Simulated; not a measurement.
# Au2GaY, HSE06: a self-consistent calculation at fixed positions

Program: an electronic-structure code (development build), plane waves with its own PAW datasets. The cell is a known structure type with other elements put in, then strained and with its atoms displaced. It was generated, and needn't be a real material.

## Input

Lengths are in Å, energies in eV and positions fractional. Keys for the starting density, mixing and convergence are left out.

```yaml
crystal:
  lattice:
    - [-0.024399, 3.439978, 3.560493]
    - [3.56525, 0.124623, 3.411471]
    - [3.561269, 3.286975, 0.128604]
  atoms:
    - { symbol: Au, position: [0.265608, 0.230463, 0.263124] }
    - { symbol: Au, position: [0.75279, 0.764225, 0.732752] }
    - { symbol: Ga, position: [0.94259, 0.03371, 0.998606] }
    - { symbol: "Y", position: [0.479463, 0.545793, 0.514747] }
kpoints:
  mp_grid: { grid: [3, 3, 3], shift: [0, 0, 0] }
magnetization:
  spin_polarized: false
scf:
  occupations: { method: fermi_dirac, width: 0.1292 }
hamiltonian:
  pseudopotentials: { kind: paw }
  xc: hse06
basis:
  ecutwfc: 420
```

## Result

The hybrid ran on the mesh above. Its free energy and density were then corrected to a 5×5×5 mesh, by adding the change that a PBE run showed between the two meshes.

- Free energy: -33941.3913 eV per cell, -8485.3478 eV per atom (its zero depends on the PAW datasets)
- Valence electrons: 62
- k-points at the start of the run: 14
- Spin: not polarised

Electrons near each atom are the smooth valence density's integral over a sphere (radii in Å: Au 1.40, Ga 1.40, Y 1.40). The spheres may overlap, only waves up to 11 Å⁻¹ are summed, and the values aren't ionic charges.

| Atom | Electrons |
|---|---|
| Au 1 | 17.95 |
| Au 2 | 17.90 |
| Ga 3 | 11.84 |
| Y 4 | 8.92 |

Long-wave Fourier components of the smooth valence density, as its integral over the cell times exp(-iG·r), in electrons:

| h k l | d, Å | Re | Im |
|---|---|---|---|
| 1 0 0 | 4.087 | 1.65 | 2.85 |
| 1 1 1 | 4.050 | 4.39 | 3.36 |
| 0 1 0 | 3.845 | 6.58 | -0.19 |
| 0 0 1 | 3.839 | 0.91 | 0.69 |
| 0 1 1 | 3.575 | -11.4 | -5.18 |
| 1 1 0 | 3.413 | -10.5 | 1.53 |
| 1 0 1 | 3.293 | -10.5 | 4.77 |
| 1 0 -1 | 2.475 | 30.6 | 2.28 |
| 2 1 1 | 2.474 | 30.0 | 1.86 |
| 1 2 1 | 2.462 | 30.5 | -2.64 |
| 1 -1 0 | 2.432 | 28.8 | 4.47 |
| 1 1 2 | 2.413 | 29.9 | -0.24 |
| 0 1 -1 | 2.278 | 27.7 | -2.28 |
| 1 -1 -1 | 2.156 | 4.16 | 2.21 |

This state isn't known to be the ground state.
